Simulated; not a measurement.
# Ir2O6Ca2, PBE +U: a self-consistent calculation at fixed positions

Program: an electronic-structure code (development build), plane waves with its own PAW datasets. The cell is a known structure type with other elements put in, at an estimated volume. It was generated, and needn't be a real material.

## Input

Lengths are in Å, energies in eV and positions fractional. Keys for the starting density, mixing and convergence are left out.

```yaml
crystal:
  lattice:
    - [3.93070442, 0.0, 0.0]
    - [0.0, 3.93070442, 0.0]
    - [0.0, 0.0, 7.86140884]
  atoms:
    - { symbol: Ir, position: [0.0, 0.0, 0.0], spin: 3.5 }
    - { symbol: Ir, position: [0.0, 0.0, 0.5], spin: -3.5 }
    - { symbol: O, position: [0.5, 0.0, 0.0] }
    - { symbol: O, position: [0.5, 0.0, 0.5] }
    - { symbol: O, position: [0.0, 0.5, 0.0] }
    - { symbol: O, position: [0.0, 0.5, 0.5] }
    - { symbol: O, position: [0.0, 0.0, 0.25] }
    - { symbol: O, position: [0.0, 0.0, 0.75] }
    - { symbol: Ca, position: [0.5, 0.5, 0.25] }
    - { symbol: Ca, position: [0.5, 0.5, 0.75] }
  symmetry: { detect: false, time_reversal: true }
kpoints:
  mp_grid: { grid: [5, 5, 3], shift: [0.0, 0.0, 0.0] }
magnetization:
  spin_polarized: true
scf:
  occupations: { method: fermi_dirac, width: 0.0497 }
hamiltonian:
  pseudopotentials: { kind: paw }
  xc: pbe
  hubbard:
    projectors: all-electron-ortho-atomic
    sites: [{ species: Ir, l: d, u_eff: 1.36 }]
basis:
  ecutwfc: 420
```

## Result

- Free energy: -30905.7780 eV per cell, -3090.5778 eV per atom (its zero depends on the PAW datasets)
- Energy extrapolated to zero smearing: -30905.7450 eV per cell
- Valence electrons: 90
- k-points at the start of the run: 38
- Spin: collinear
- Total spin moment of the cell: about 1.6 μB

Electrons near each atom are the smooth valence density's integral over a sphere (radii in Å: Ir 1.40, O 0.95, Ca 1.40). The spheres may overlap, only waves up to 11 Å⁻¹ are summed, and the values aren't ionic charges. The spin moments are the program's own, from other spheres that don't overlap.

| Atom | Electrons | Spin moment, μB |
|---|---|---|
| Ir 1 | 16.69 | 0.30 |
| Ir 2 | 16.69 | 0.42 |
| O 3 | 5.76 | 0.05 |
| O 4 | 5.76 | 0.09 |
| O 5 | 5.76 | 0.05 |
| O 6 | 5.76 | 0.09 |
| O 7 | 5.76 | 0.10 |
| O 8 | 5.76 | 0.10 |
| Ca 9 | 8.31 | 0.01 |
| Ca 10 | 8.31 | 0.01 |

Long-wave Fourier components of the smooth valence density, as the integral over the cell of the density times exp(-iG·r), in electrons:

| h k l | d, Å | Re | Im |
|---|---|---|---|
| 0 0 2 | 3.931 | 20.8 | 0.00 |
| 0 1 0 | 3.931 | 20.7 | 0.00 |
| 1 0 0 | 3.931 | 20.7 | 0.00 |
| 0 1 2 | 2.779 | 20.0 | 0.00 |
| 0 1 -2 | 2.779 | 20.0 | 0.00 |
| 1 0 2 | 2.779 | 20.0 | 0.00 |
| 1 0 -2 | 2.779 | 20.0 | 0.00 |
| 1 1 0 | 2.779 | 19.9 | 0.00 |
| 1 -1 0 | 2.779 | 19.9 | 0.00 |
| 1 1 2 | 2.269 | -15.6 | 0.00 |
| 1 1 -2 | 2.269 | -15.6 | 0.00 |
| 1 -1 2 | 2.269 | -15.6 | 0.00 |
| 1 -1 -2 | 2.269 | -15.6 | 0.00 |
| 0 0 4 | 1.965 | 35.5 | 0.00 |

This state isn't known to be the ground state.
